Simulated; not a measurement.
# Er2Cs2Se6Zn2, r2SCAN: a self-consistent calculation at fixed positions

Program: an electronic-structure code (development build), plane waves with its own PAW datasets. The cell matches entry 4317674 of the Crystallography Open Database, at 1.008 times its volume per atom.

## Input

Lengths are in Å, energies in eV and positions fractional. Keys for the starting density, mixing and convergence are left out.

```yaml
crystal:
  lattice:
    - [4.127969, 0.0, 0.0]
    - [2.063984, -7.929839, 0.0]
    - [0.0, 0.0, -10.887385]
  atoms:
    - { symbol: Er, position: [0.0, 0.0, 0.0] }
    - { symbol: Er, position: [0.0, 0.0, 0.5] }
    - { symbol: Cs, position: [0.74114, 0.51772, 0.75] }
    - { symbol: Cs, position: [0.25886, 0.48228, 0.25] }
    - { symbol: Se, position: [0.38191, 0.23618, 0.94343] }
    - { symbol: Se, position: [0.61809, 0.76382, 0.44343] }
    - { symbol: Se, position: [0.61809, 0.76382, 0.05657] }
    - { symbol: Se, position: [0.38191, 0.23618, 0.55657] }
    - { symbol: Se, position: [0.05438, 0.89124, 0.75] }
    - { symbol: Se, position: [0.94562, 0.10876, 0.25] }
    - { symbol: Zn, position: [0.4595, 0.081, 0.75] }
    - { symbol: Zn, position: [0.5405, 0.919, 0.25] }
kpoints:
  mp_grid: { grid: [5, 3, 2], shift: [0.5, 0.0, 0.5] }
magnetization:
  spin_polarized: false
scf:
  occupations: { method: fermi_dirac }
  lower_state_search: standard
hamiltonian:
  pseudopotentials: { kind: paw }
  xc: r2scan
basis:
  ecutwfc: 500
```

## Result

- Free energy: -75103.8972 eV per cell, -6258.6581 eV per atom (its zero depends on the PAW datasets)
- Energy extrapolated to zero smearing: -75103.5198 eV per cell
- Valence electrons: 182
- k-points at the start of the run: 8
- Spin: not polarised

Electrons near each atom are the smooth valence density's integral over a sphere (radii in Å: Er 1.40, Cs 1.40, Se 1.40, Zn 1.40). The spheres may overlap, only waves up to 11 Å⁻¹ are summed, and the values aren't ionic charges.

| Atom | Electrons |
|---|---|
| Er 1 | 19.87 |
| Er 2 | 19.87 |
| Cs 3 | 6.68 |
| Cs 4 | 6.68 |
| Se 5 | 15.11 |
| Se 6 | 15.11 |
| Se 7 | 15.11 |
| Se 8 | 15.11 |
| Se 9 | 15.15 |
| Se 10 | 15.15 |
| Zn 11 | 11.32 |
| Zn 12 | 11.32 |

Long-wave Fourier components of the smooth valence density, as its integral over the cell times exp(-iG·r), in electrons:

| h k l | d, Å | Re | Im |
|---|---|---|---|
| 0 1 0 | 7.930 | 74.1 | 0.00 |
| 0 1 1 | 6.410 | 11.0 | 0.00 |
| 0 1 -1 | 6.410 | -11.0 | 0.00 |
| 0 0 2 | 5.444 | 19.0 | 0.00 |
| 0 1 2 | 4.488 | 11.2 | 0.00 |
| 0 1 -2 | 4.488 | 11.2 | 0.00 |
| 1 0 0 | 3.995 | 1.04 | 0.00 |
| 1 1 0 | 3.995 | 1.04 | 0.00 |
| 0 2 0 | 3.965 | 7.46 | 0.00 |
| 1 0 1 | 3.750 | 16.1 | 0.00 |
| 1 0 -1 | 3.750 | -16.1 | 0.00 |
| 1 1 1 | 3.750 | -16.1 | 0.00 |
| 1 1 -1 | 3.750 | 16.1 | 0.00 |
| 0 2 1 | 3.726 | -3.53 | 0.00 |

This state isn't known to be the ground state.
